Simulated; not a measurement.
# Li2Ni2V2O8, PBE +U: a self-consistent calculation at fixed positions

Program: an electronic-structure code (development build), plane waves with its own PAW datasets. The cell is a known structure type with other elements put in, at an estimated volume. It was generated, and needn't be a real material.

## Input

Lengths are in Å, energies in eV and positions fractional. Keys for the starting density, mixing and convergence are left out.

```yaml
crystal:
  lattice:
    - [0.0, 5.76749926, 0.0]
    - [5.62154953, 0.0, 0.0]
    - [2.81077477, 2.88375013, -4.34771567]
  atoms:
    - { symbol: Li, position: [0.0, 0.0, 0.5], spin: 0.0 }
    - { symbol: Li, position: [0.0, 0.5, 0.5], spin: 0.0 }
    - { symbol: Ni, position: [0.0, 0.0, 0.0], spin: 2.0 }
    - { symbol: Ni, position: [0.5, 0.0, 0.0], spin: -2.0 }
    - { symbol: V, position: [0.636, 0.386, 0.228], spin: 2.0 }
    - { symbol: V, position: [0.364, 0.614, 0.772], spin: -2.0 }
    - { symbol: O, position: [0.2912, 0.2748, 0.4504], spin: 0.0 }
    - { symbol: O, position: [0.7584, 0.2748, 0.4504], spin: 0.0 }
    - { symbol: O, position: [0.7088, 0.7252, 0.5496], spin: 0.0 }
    - { symbol: O, position: [0.2416, 0.7252, 0.5496], spin: 0.0 }
    - { symbol: O, position: [0.2493, 0.2345, 0.0014], spin: 0.0 }
    - { symbol: O, position: [0.2493, 0.7641, 0.0014], spin: 0.0 }
    - { symbol: O, position: [0.7507, 0.2359, 0.9986], spin: 0.0 }
    - { symbol: O, position: [0.7507, 0.7655, 0.9986], spin: 0.0 }
kpoints:
  mp_grid: { grid: [4, 4, 4], shift: [0.0, 0.0, 0.5] }
magnetization:
  spin_polarized: true
scf:
  occupations: { method: fermi_dirac }
hamiltonian:
  pseudopotentials: { kind: paw }
  xc: pbe
  hubbard:
    projectors: all-electron-ortho-atomic
    sites:
      - { species: Ni, l: d, u_eff: 4.69 }
      - { species: V, l: d, u_eff: 5.07 }
total_charge: -1
basis:
  ecutwfc: 420
```

## Result

- Free energy: -22436.1901 eV per cell, -1602.5850 eV per atom (its zero depends on the PAW datasets)
- Energy extrapolated to zero smearing: -22436.1731 eV per cell
- Valence electrons: 117
- k-points at the start of the run: 32 (the crystal's symmetry wasn't imposed)
- Spin: collinear
- Total spin moment of the cell: about -3.0 μB

Electrons near each atom are the smooth valence density's integral over a sphere (radii in Å: Li 1.40, Ni 1.38, V 1.40, O 0.95). The spheres may overlap, only waves up to 11 Å⁻¹ are summed, and the values aren't ionic charges. The spin moments are the program's own, from other spheres that don't overlap.

| Atom | Electrons | Spin moment, μB |
|---|---|---|
| Li 1 | 3.29 | 0.00 |
| Li 2 | 3.29 | 0.00 |
| Ni 3 | 17.91 | -1.54 |
| Ni 4 | 17.91 | -1.54 |
| V 5 | 14.74 | -0.01 |
| V 6 | 14.83 | 0.54 |
| O 7 | 5.78 | -0.03 |
| O 8 | 5.78 | -0.03 |
| O 9 | 5.81 | -0.07 |
| O 10 | 5.80 | -0.07 |
| O 11 | 5.82 | -0.08 |
| O 12 | 5.82 | -0.08 |
| O 13 | 5.80 | -0.05 |
| O 14 | 5.80 | -0.05 |

Long-wave Fourier components of the smooth valence density, as its integral over the cell times exp(-iG·r), in electrons:

| h k l | d, Å | Re | Im |
|---|---|---|---|
| 1 0 1 | 4.806 | 11.2 | -0.12 |
| 1 0 0 | 4.806 | -11.2 | -0.12 |
| 0 1 1 | 4.721 | 14.4 | -0.15 |
| 0 1 0 | 4.721 | 14.4 | 0.15 |
| 0 0 1 | 4.348 | 30.0 | 0.04 |
| 1 -1 0 | 4.026 | 0.00 | 0.05 |
| 1 1 1 | 4.026 | 0.00 | 0.05 |
| 1 1 2 | 2.954 | -16.5 | 0.02 |
| 1 -1 1 | 2.954 | -16.5 | 0.02 |
| 1 -1 -1 | 2.954 | 16.5 | 0.02 |
| 1 1 0 | 2.954 | 16.5 | 0.02 |
| 2 0 1 | 2.884 | 6.49 | 0.00 |
| 0 2 1 | 2.811 | 38.3 | 0.00 |
| 1 0 2 | 2.590 | 13.9 | -0.04 |

This state isn't known to be the ground state.
